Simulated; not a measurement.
# Ag4Ge2S6, r2SCAN: a self-consistent calculation at fixed positions

Program: an electronic-structure code (development build), plane waves with its own PAW datasets. The cell is a known structure type with other elements put in, at an estimated volume. It was generated, and needn't be a real material.

## Input

Lengths are in Å, energies in eV and positions fractional. Keys for the starting density, mixing and convergence are left out.

```yaml
crystal:
  lattice:
    - [6.770912, 0.0, 0.0]
    - [3.385456, -5.931736, 0.0]
    - [2.149854, 0.0, -6.420761]
  atoms:
    - { symbol: Ag, position: [0.91333, 0.17314, 0.50006] }
    - { symbol: Ag, position: [0.08647, 0.82686, 6.0e-05] }
    - { symbol: Ag, position: [0.26812, 0.49354, 0.49537] }
    - { symbol: Ag, position: [0.76166, 0.50646, 0.99537] }
    - { symbol: Ge, position: [0.61403, 0.82826, 0.47698] }
    - { symbol: Ge, position: [0.44229, 0.17174, 0.97698] }
    - { symbol: S, position: [0.3054, 0.1622, 0.35999] }
    - { symbol: S, position: [0.4676, 0.8378, 0.85999] }
    - { symbol: S, position: [0.63438, 0.50884, 0.36828] }
    - { symbol: S, position: [0.14322, 0.49116, 0.86828] }
    - { symbol: S, position: [0.9764, 0.8315, 0.37532] }
    - { symbol: S, position: [0.8079, 0.1685, 0.87532] }
kpoints:
  mp_grid: { grid: [3, 3, 3], shift: [0.0, 0.0, 0.0] }
magnetization:
  spin_polarized: false
scf:
  occupations: { method: fermi_dirac }
  lower_state_search: "off"
hamiltonian:
  pseudopotentials: { kind: paw }
  xc: r2scan
basis:
  ecutwfc: 500
```

## Result

- Free energy: -44458.5461 eV per cell, -3704.8788 eV per atom (its zero depends on the PAW datasets)
- Energy extrapolated to zero smearing: -44458.5263 eV per cell
- Valence electrons: 140
- k-points at the start of the run: 10
- Spin: not polarised

Electrons near each atom are the smooth valence density's integral over a sphere (radii in Å: Ag 1.40, Ge 1.40, S 1.32). The spheres may overlap, only waves up to 11 Å⁻¹ are summed, and the values aren't ionic charges.

| Atom | Electrons |
|---|---|
| Ag 1 | 18.26 |
| Ag 2 | 18.26 |
| Ag 3 | 18.27 |
| Ag 4 | 18.27 |
| Ge 5 | 12.83 |
| Ge 6 | 12.83 |
| S 7 | 5.35 |
| S 8 | 5.35 |
| S 9 | 5.48 |
| S 10 | 5.48 |
| S 11 | 5.47 |
| S 12 | 5.47 |

Long-wave Fourier components of the smooth valence density, as the integral over the cell of the density times exp(-iG·r), in electrons:

| h k l | d, Å | Re | Im |
|---|---|---|---|
| 0 1 0 | 5.932 | -6.38 | 0.00 |
| 1 0 0 | 5.647 | 7.36 | 3.38 |
| 1 1 0 | 5.647 | 7.36 | 3.38 |
| 1 0 1 | 4.987 | 1.85 | 3.39 |
| 1 1 1 | 4.987 | -1.85 | -3.39 |
| 0 1 1 | 4.357 | 2.91 | 7.92 |
| 0 1 -1 | 4.357 | -2.91 | 7.92 |
| 1 0 -1 | 3.752 | 0.11 | 3.30 |
| 1 1 -1 | 3.752 | -0.11 | -3.30 |
| 1 2 0 | 3.367 | 1.09 | -0.20 |
| 1 -1 0 | 3.367 | 1.09 | -0.20 |
| 0 0 2 | 3.210 | 70.3 | 24.5 |
| 2 1 0 | 3.210 | 74.1 | 5.45 |
| 1 2 1 | 3.210 | 19.7 | 71.7 |

This state isn't known to be the ground state.
